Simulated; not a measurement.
# LaPt, PBE with spin-orbit coupling: a self-consistent calculation at fixed positions

Program: an electronic-structure code (development build), plane waves with its own PAW datasets. The cell is a known structure type with other elements put in, at an estimated volume. It was generated, and needn't be a real material.

## Input

Lengths are in Å, energies in eV and positions fractional. Keys for the starting density, mixing and convergence are left out.

```yaml
crystal:
  lattice:
    - [0.0, 2.837401, 2.837401]
    - [2.837401, 0.0, 2.837401]
    - [2.837401, 2.837401, 0.0]
  atoms:
    - { symbol: La, position: [0.0, 0.0, 0.0] }
    - { symbol: Pt, position: [0.5, 0.5, 0.5] }
kpoints:
  mp_grid: { grid: [6, 6, 6], shift: [0.0, 0.0, 0.0] }
magnetization:
  noncollinear: true
  spin_orbit: true
scf:
  occupations: { method: fermi_dirac }
hamiltonian:
  pseudopotentials: { kind: paw_fr }
  xc: pbe
basis:
  ecutwfc: 420
```

## Result

- Free energy: -18814.7229 eV per cell, -9407.3615 eV per atom (its zero depends on the PAW datasets)
- Energy extrapolated to zero smearing: -18814.6980 eV per cell
- Valence electrons: 29
- k-points at the start of the run: 16
- Spin: spinor wavefunctions, with every site's spin moment under 0.01 μB

Electrons near each atom are the smooth valence density's integral over a sphere (radii in Å: La 1.40, Pt 1.40). The spheres may overlap, only waves up to 11 Å⁻¹ are summed, and the values aren't ionic charges.

| Atom | Electrons |
|---|---|
| La 1 | 8.48 |
| Pt 2 | 17.23 |

Long-wave Fourier components of the smooth valence density, as the integral over the cell of the density times exp(-iG·r), in electrons:

| h k l | d, Å | Re | Im |
|---|---|---|---|
| 0 0 1 | 3.276 | -7.11 | 0.00 |
| 0 1 0 | 3.276 | -7.11 | 0.00 |
| 1 0 0 | 3.276 | -7.11 | 0.00 |
| 1 1 1 | 3.276 | -7.11 | 0.00 |
| 0 1 1 | 2.837 | 13.9 | 0.00 |
| 1 0 1 | 2.837 | 13.9 | 0.00 |
| 1 1 0 | 2.837 | 13.9 | 0.00 |
| 0 1 -1 | 2.006 | 7.80 | 0.00 |
| 1 0 -1 | 2.006 | 7.80 | 0.00 |
| 1 1 2 | 2.006 | 7.80 | 0.00 |
| 1 -1 0 | 2.006 | 7.80 | 0.00 |
| 1 2 1 | 2.006 | 7.80 | 0.00 |
| 2 1 1 | 2.006 | 7.80 | 0.00 |
| 0 1 2 | 1.711 | -3.99 | 0.00 |

This state isn't known to be the ground state.
